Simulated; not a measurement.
# Pb2V2O6, r2SCAN +U: a self-consistent calculation at fixed positions

Program: an electronic-structure code (development build), plane waves with its own PAW datasets. The cell matches entry 4004043 of the Crystallography Open Database, at 1.016 times its volume per atom.

## Input

Lengths are in Å, energies in eV and positions fractional. Keys for the starting density, mixing and convergence are left out.

```yaml
crystal:
  lattice:
    - [7.65397495, 0.0, 0.0]
    - [0.0, 3.82698747, 0.0]
    - [0.0, 0.0, 4.72259588]
  atoms:
    - { symbol: Pb, position: [0.0, 0.0, 0.0] }
    - { symbol: Pb, position: [0.5, 0.0, 0.0] }
    - { symbol: V, position: [0.25, 0.5, 0.5674], spin: 2.0 }
    - { symbol: V, position: [0.75, 0.5, 0.5674], spin: -2.0 }
    - { symbol: O, position: [0.25, 0.5, 0.2102] }
    - { symbol: O, position: [0.75, 0.5, 0.2102] }
    - { symbol: O, position: [0.25, 0.0, 0.6915] }
    - { symbol: O, position: [0.75, 0.0, 0.6915] }
    - { symbol: O, position: [0.0, 0.5, 0.6915] }
    - { symbol: O, position: [0.5, 0.5, 0.6915] }
kpoints:
  mp_grid: { grid: [3, 5, 4], shift: [0.0, 0.0, 0.5] }
magnetization:
  spin_polarized: true
scf:
  occupations: { method: fermi_dirac }
hamiltonian:
  pseudopotentials: { kind: paw }
  xc: r2scan
  hubbard:
    projectors: all-electron-ortho-atomic
    sites: [{ species: V, l: d, u_eff: 4.87 }]
basis:
  ecutwfc: 500
```

## Result

- Free energy: -33085.1017 eV per cell, -3308.5102 eV per atom (its zero depends on the PAW datasets)
- Energy extrapolated to zero smearing: -33085.1017 eV per cell
- Valence electrons: 90
- k-points at the start of the run: 12
- Spin: collinear
- Total spin moment of the cell: about 0.0 μB

Electrons near each atom are the smooth valence density's integral over a sphere (radii in Å: Pb 1.40, V 1.40, O 0.95). The spheres may overlap, only waves up to 11 Å⁻¹ are summed, and the values aren't ionic charges. The spin moments are the program's own, from other spheres that don't overlap.

| Atom | Electrons | Spin moment, μB |
|---|---|---|
| Pb 1 | 11.89 | 0.00 |
| Pb 2 | 11.89 | 0.00 |
| V 3 | 13.12 | 0.81 |
| V 4 | 13.12 | -0.81 |
| O 5 | 5.71 | -0.13 |
| O 6 | 5.71 | 0.13 |
| O 7 | 5.75 | -0.01 |
| O 8 | 5.75 | 0.01 |
| O 9 | 5.75 | 0.00 |
| O 10 | 5.75 | 0.00 |

Long-wave Fourier components of the smooth valence density, as its integral over the cell times exp(-iG·r), in electrons:

| h k l | d, Å | Re | Im |
|---|---|---|---|
| 0 0 1 | 4.723 | -3.23 | 18.1 |
| 2 0 0 | 3.827 | -10.4 | 0.00 |
| 0 1 0 | 3.827 | -10.4 | 0.00 |
| 2 0 1 | 2.973 | 27.4 | 2.01 |
| 2 0 -1 | 2.973 | 27.4 | -2.01 |
| 0 1 1 | 2.973 | 27.4 | 2.01 |
| 0 1 -1 | 2.973 | 27.4 | -2.01 |
| 2 1 0 | 2.706 | 19.8 | 0.00 |
| 2 -1 0 | 2.706 | 19.8 | 0.00 |
| 0 0 2 | 2.361 | 2.53 | -23.9 |
| 2 1 1 | 2.348 | 6.07 | -15.7 |
| 2 1 -1 | 2.348 | 6.07 | 15.7 |
| 2 -1 1 | 2.348 | 6.07 | -15.7 |
| 2 -1 -1 | 2.348 | 6.07 | 15.7 |

This state isn't known to be the ground state.
